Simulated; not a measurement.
# Ti, PBE0: a self-consistent calculation at fixed positions

Program: an electronic-structure code (development build), plane waves with its own PAW datasets. The cell is a known structure type with other elements put in, at an estimated volume. It was generated, and needn't be a real material.

## Input

Lengths are in Å, energies in eV and positions fractional. Keys for the starting density, mixing and convergence are left out.

```yaml
crystal:
  lattice:
    - [0.0, 1.963317, 1.963317]
    - [1.963317, 0.0, 1.963317]
    - [1.963317, 1.963317, 0.0]
  atoms:
    - { symbol: Ti, position: [0.0, 0.0, 0.0], spin: 1.0 }
kpoints:
  mp_grid: { grid: [5, 5, 5], shift: [0, 0, 0] }
magnetization:
  spin_polarized: true
scf:
  occupations: { method: fermi_dirac }
hamiltonian:
  pseudopotentials: { kind: paw }
  xc: pbe0
basis:
  ecutwfc: 420
```

## Result

The hybrid ran on the mesh above. Its free energy and density were then corrected to a 8×8×8 mesh, by adding the change that a PBE run showed between the two meshes.

- Free energy: -2498.9608 eV per cell, -2498.9608 eV per atom (its zero depends on the PAW datasets)
- Valence electrons: 12
- Spin: collinear
- Total spin moment of the cell: about 0.1 μB

Electrons near each atom are the smooth valence density's integral over a sphere (radii in Å: Ti 1.40). The spheres may overlap, only waves up to 11 Å⁻¹ are summed, and the values aren't ionic charges. The spin moments are the program's own, from other spheres that don't overlap.

| Atom | Electrons | Spin moment, μB |
|---|---|---|
| Ti 1 | 11.19 | 0.08 |

Long-wave Fourier components of the smooth valence density, as its integral over the cell times exp(-iG·r), in electrons:

| h k l | d, Å | Re | Im |
|---|---|---|---|
| 1 1 1 | 2.267 | 5.52 | 0.00 |
| 0 0 1 | 2.267 | 5.52 | 0.00 |
| 0 1 0 | 2.267 | 5.52 | 0.00 |
| 1 0 0 | 2.267 | 5.52 | 0.00 |
| 0 1 1 | 1.963 | 4.66 | 0.00 |
| 1 0 1 | 1.963 | 4.68 | 0.00 |
| 1 1 0 | 1.963 | 4.66 | 0.00 |
| 1 1 2 | 1.388 | 2.55 | 0.00 |
| 1 -1 0 | 1.388 | 2.55 | 0.00 |
| 0 1 -1 | 1.388 | 2.55 | 0.00 |
| 1 0 -1 | 1.388 | 2.56 | 0.00 |
| 1 2 1 | 1.388 | 2.56 | 0.00 |
| 2 1 1 | 1.388 | 2.55 | 0.00 |
| 0 1 2 | 1.184 | 1.52 | 0.00 |

This state isn't known to be the ground state.
